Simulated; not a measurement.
# Ni2Sb2Pr, PBE with spin-orbit coupling: a self-consistent calculation at fixed positions

Program: an electronic-structure code (development build), plane waves with its own PAW datasets. The cell is a known structure type with other elements put in, at an estimated volume. It was generated, and needn't be a real material.

## Input

Lengths are in Å, energies in eV and positions fractional. Keys for the starting density, mixing and convergence are left out.

```yaml
crystal:
  lattice:
    - [0.0, 4.239205, 0.0]
    - [4.239205, 0.0, 0.0]
    - [2.119602, 2.119602, -5.161783]
  atoms:
    - { symbol: Ni, position: [0.75, 0.25, 0.5], spin: 2, spin_axis: [0.0, 1.0, 0.0] }
    - { symbol: Ni, position: [0.25, 0.75, 0.5], spin: 2, spin_axis: [0.0, 1.0, 0.0] }
    - { symbol: Sb, position: [0.375, 0.375, 0.25] }
    - { symbol: Sb, position: [0.625, 0.625, 0.75] }
    - { symbol: Pr, position: [0.0, 0.0, 0.0], spin: 2, spin_axis: [0.0, 1.0, 0.0] }
kpoints:
  mp_grid: { grid: [5, 5, 4], shift: [0.0, 0.0, 0.0] }
magnetization:
  noncollinear: true
  spin_orbit: true
scf:
  occupations: { method: gaussian, width: 0.1373 }
hamiltonian:
  pseudopotentials: { kind: paw_fr }
  xc: pbe
basis:
  ecutwfc: 420
```

## Result

- Free energy: -31597.3053 eV per cell, -6319.4611 eV per atom (its zero depends on the PAW datasets)
- Energy extrapolated to zero smearing: -31597.2614 eV per cell
- Valence electrons: 79
- k-points at the start of the run: 51
- Spin: spinor wavefunctions
- Total spin moment of the cell: about (1.5, 1.4, 0.2) μB

Electrons near each atom are the smooth valence density's integral over a sphere (radii in Å: Ni 1.38, Sb 1.40, Pr 1.40). The spheres may overlap, only waves up to 11 Å⁻¹ are summed, and the values aren't ionic charges. The spin moments are the program's own, under a smooth weight round each atom that overlaps its neighbours', so an atom can show some of a neighbour's spin and they needn't add up to the total.

| Atom | Electrons | Spin moment (x, y, z), μB |
|---|---|---|
| Ni 1 | 17.90 | 0.00, 0.00, 0.00 |
| Ni 2 | 17.90 | 0.00, 0.00, 0.00 |
| Sb 3 | 13.55 | 0.00, 0.00, 0.00 |
| Sb 4 | 13.55 | 0.00, 0.00, 0.00 |
| Pr 5 | 10.47 | 1.31, 1.25, 0.18 |

Long-wave Fourier components of the smooth valence density, as the integral over the cell of the density times exp(-iG·r), in electrons:

| h k l | d, Å | Re | Im |
|---|---|---|---|
| 0 0 1 | 5.162 | -23.1 | 0.00 |
| 0 1 1 | 3.921 | -7.47 | 0.00 |
| 1 0 1 | 3.921 | -7.47 | 0.00 |
| 0 1 0 | 3.921 | -7.47 | 0.00 |
| 1 0 0 | 3.921 | -7.47 | 0.00 |
| 1 1 1 | 2.998 | -4.01 | 0.00 |
| 1 -1 0 | 2.998 | -4.02 | 0.00 |
| 0 1 2 | 2.672 | 16.0 | 0.00 |
| 0 1 -1 | 2.672 | 16.0 | 0.00 |
| 1 0 2 | 2.672 | 16.0 | 0.00 |
| 1 0 -1 | 2.672 | 16.0 | 0.00 |
| 1 1 0 | 2.592 | 29.7 | 0.00 |
| 1 1 2 | 2.592 | 29.7 | 0.00 |
| 1 -1 1 | 2.592 | 29.7 | 0.00 |

This state isn't known to be the ground state. An open f shell has many self-consistent states, and a run often ends in a higher one.
